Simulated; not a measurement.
# YF2Rh2, r2SCAN: a self-consistent calculation at fixed positions

Program: an electronic-structure code (development build), plane waves with its own PAW datasets. The cell is a known structure type with other elements put in, at an estimated volume. It was generated, and needn't be a real material.

## Input

Lengths are in Å, energies in eV and positions fractional. Keys for the starting density, mixing and convergence are left out.

```yaml
crystal:
  lattice:
    - [0.0, 3.888774, 0.0]
    - [3.888774, 0.0, 0.0]
    - [1.944387, 1.944387, -4.837036]
  atoms:
    - { symbol: "Y", position: [0.0, 0.0, 0.0] }
    - { symbol: F, position: [0.378, 0.378, 0.244] }
    - { symbol: F, position: [0.622, 0.622, 0.756] }
    - { symbol: Rh, position: [0.75, 0.25, 0.5] }
    - { symbol: Rh, position: [0.25, 0.75, 0.5] }
kpoints:
  mp_grid: { grid: [5, 5, 4], shift: [0.0, 0.0, 0.0] }
magnetization:
  spin_polarized: false
scf:
  occupations: { method: fermi_dirac }
  lower_state_search: "off"
hamiltonian:
  pseudopotentials: { kind: paw }
  xc: r2scan
basis:
  ecutwfc: 500
```

## Result

- Free energy: -18307.5966 eV per cell, -3661.5193 eV per atom (its zero depends on the PAW datasets)
- Energy extrapolated to zero smearing: -18307.4975 eV per cell
- Valence electrons: 59
- k-points at the start of the run: 33
- Spin: not polarised

Electrons near each atom are the smooth valence density's integral over a sphere (radii in Å: Y 1.40, F 0.96, Rh 1.40). The spheres may overlap, only waves up to 11 Å⁻¹ are summed, and the values aren't ionic charges.

| Atom | Electrons |
|---|---|
| Y 1 | 8.74 |
| F 2 | 6.73 |
| F 3 | 6.73 |
| Rh 4 | 16.23 |
| Rh 5 | 16.23 |

Long-wave Fourier components of the smooth valence density, as its integral over the cell times exp(-iG·r), in electrons:

| h k l | d, Å | Re | Im |
|---|---|---|---|
| 0 0 1 | 4.837 | -20.0 | 0.00 |
| 0 1 0 | 3.608 | -2.18 | 0.00 |
| 0 1 1 | 3.608 | -2.18 | 0.00 |
| 1 0 0 | 3.608 | -2.18 | 0.00 |
| 1 0 1 | 3.608 | -2.18 | 0.00 |
| 1 1 1 | 2.750 | -4.76 | 0.00 |
| 1 -1 0 | 2.750 | -4.76 | 0.00 |
| 0 1 2 | 2.482 | 10.3 | 0.00 |
| 0 1 -1 | 2.482 | 10.3 | 0.00 |
| 1 0 2 | 2.482 | 10.3 | 0.00 |
| 1 0 -1 | 2.482 | 10.3 | 0.00 |
| 0 0 2 | 2.418 | 11.3 | 0.00 |
| 1 1 0 | 2.390 | 21.5 | 0.00 |
| 1 1 2 | 2.390 | 21.5 | 0.00 |

This state isn't known to be the ground state.
